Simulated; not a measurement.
# Fe4As4S4, PBE: a self-consistent calculation at fixed positions

Program: an electronic-structure code (development build), plane waves with its own PAW datasets. The cell matches entry 2104741 of the Crystallography Open Database, at 1.032 times its volume per atom.

## Input

Lengths are in Å, energies in eV and positions fractional. Keys for the starting density, mixing and convergence are left out.

```yaml
crystal:
  lattice:
    - [5.80419245, 0.0, 0.0]
    - [0.0, 5.72983349, 0.0]
    - [-2.20889957, 0.0, 5.41518738]
  atoms:
    - { symbol: Fe, position: [0.272, 0.0, 0.289] }
    - { symbol: Fe, position: [0.728, 0.0, 0.711] }
    - { symbol: Fe, position: [0.275, 0.502, 0.787] }
    - { symbol: Fe, position: [0.725, 0.498, 0.213] }
    - { symbol: As, position: [0.154, 0.371, 0.363] }
    - { symbol: As, position: [0.846, 0.629, 0.637] }
    - { symbol: As, position: [0.155, 0.129, 0.863] }
    - { symbol: As, position: [0.845, 0.871, 0.137] }
    - { symbol: S, position: [0.346, 0.63, 0.175] }
    - { symbol: S, position: [0.654, 0.37, 0.825] }
    - { symbol: S, position: [0.343, 0.869, 0.675] }
    - { symbol: S, position: [0.657, 0.131, 0.325] }
kpoints:
  mp_grid: { grid: [4, 3, 4], shift: [0.0, 0.5, 0.0] }
magnetization:
  spin_polarized: false
scf:
  occupations: { method: fermi_dirac }
hamiltonian:
  pseudopotentials: { kind: paw }
  xc: pbe
basis:
  ecutwfc: 420
```

## Result

- Free energy: -40959.7438 eV per cell, -3413.3120 eV per atom (its zero depends on the PAW datasets)
- Energy extrapolated to zero smearing: -40959.7067 eV per cell
- Valence electrons: 148
- k-points at the start of the run: 26
- Spin: not polarised

Electrons near each atom are the smooth valence density's integral over a sphere (radii in Å: Fe 1.40, As 1.40, S 1.32). The spheres may overlap, only waves up to 11 Å⁻¹ are summed, and the values aren't ionic charges.

| Atom | Electrons |
|---|---|
| Fe 1 | 16.26 |
| Fe 2 | 16.26 |
| Fe 3 | 16.30 |
| Fe 4 | 16.30 |
| As 5 | 14.21 |
| As 6 | 14.21 |
| As 7 | 14.21 |
| As 8 | 14.21 |
| S 9 | 5.51 |
| S 10 | 5.51 |
| S 11 | 5.51 |
| S 12 | 5.51 |

Long-wave Fourier components of the smooth valence density, as its integral over the cell times exp(-iG·r), in electrons:

| h k l | d, Å | Re | Im |
|---|---|---|---|
| 0 1 0 | 5.730 | -0.04 | 0.00 |
| 0 0 1 | 5.415 | -0.35 | 0.00 |
| 1 0 0 | 5.374 | 10.7 | 0.00 |
| 1 0 -1 | 4.835 | -0.37 | 0.00 |
| 0 1 1 | 3.936 | 3.71 | 0.00 |
| 0 1 -1 | 3.936 | 4.41 | 0.00 |
| 1 1 0 | 3.920 | -18.2 | 0.00 |
| 1 -1 0 | 3.920 | 19.2 | 0.00 |
| 1 1 -1 | 3.695 | 38.3 | 0.00 |
| 1 -1 -1 | 3.695 | 38.1 | 0.00 |
| 1 0 1 | 3.250 | -0.06 | 0.00 |
| 1 0 -2 | 2.897 | -40.1 | 0.00 |
| 2 0 -1 | 2.879 | 1.07 | 0.00 |
| 0 2 0 | 2.865 | 41.9 | 0.00 |

This state isn't known to be the ground state.
